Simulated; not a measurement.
# Lu2S2, PBE: a self-consistent calculation at fixed positions

Program: an electronic-structure code (development build), plane waves with its own PAW datasets. The cell is a known structure type with other elements put in, at an estimated volume. It was generated, and needn't be a real material.

## Input

Lengths are in Å, energies in eV and positions fractional. Keys for the starting density, mixing and convergence are left out.

```yaml
crystal:
  lattice:
    - [1.890589, 3.274594, 0.0]
    - [-1.890589, 3.274594, 0.0]
    - [0.0, 0.0, 6.325188]
  atoms:
    - { symbol: Lu, position: [0.0, 0.0, 0.0] }
    - { symbol: Lu, position: [0.0, 0.0, 0.5] }
    - { symbol: S, position: [0.3333, 0.3334, 0.25] }
    - { symbol: S, position: [0.6666, 0.6667, 0.75] }
kpoints:
  mp_grid: { grid: [6, 6, 3], shift: [0.0, 0.0, 0.5] }
magnetization:
  spin_polarized: false
scf:
  occupations: { method: fermi_dirac }
  lower_state_search: "off"
hamiltonian:
  pseudopotentials: { kind: paw }
  xc: pbe
basis:
  ecutwfc: 420
```

## Result

- Free energy: -31275.7864 eV per cell, -7818.9466 eV per atom (its zero depends on the PAW datasets)
- Energy extrapolated to zero smearing: -31275.7547 eV per cell
- Valence electrons: 62
- k-points at the start of the run: 26
- Spin: not polarised

Electrons near each atom are the smooth valence density's integral over a sphere (radii in Å: Lu 1.40, S 1.32). The spheres may overlap, only waves up to 11 Å⁻¹ are summed, and the values aren't ionic charges.

| Atom | Electrons |
|---|---|
| Lu 1 | 23.09 |
| Lu 2 | 23.09 |
| S 3 | 5.56 |
| S 4 | 5.56 |

Long-wave Fourier components of the smooth valence density, as the integral over the cell of the density times exp(-iG·r), in electrons:

| h k l | d, Å | Re | Im |
|---|---|---|---|
| 1 0 0 | 3.275 | 33.2 | 0.00 |
| 0 1 0 | 3.275 | 33.2 | 0.00 |
| 1 1 0 | 3.275 | 33.2 | 0.00 |
| 0 0 2 | 3.163 | 29.5 | 0.00 |
| 1 0 1 | 2.908 | -4.35 | 0.00 |
| 1 0 -1 | 2.908 | 4.35 | 0.00 |
| 0 1 1 | 2.908 | -4.35 | 0.00 |
| 0 1 -1 | 2.908 | 4.35 | 0.00 |
| 1 1 1 | 2.908 | 4.35 | 0.00 |
| 1 1 -1 | 2.908 | -4.35 | 0.00 |
| 1 0 2 | 2.275 | 29.6 | 0.00 |
| 1 0 -2 | 2.275 | 29.6 | 0.00 |
| 0 1 2 | 2.275 | 29.6 | 0.00 |
| 0 1 -2 | 2.275 | 29.6 | 0.00 |

This state isn't known to be the ground state.
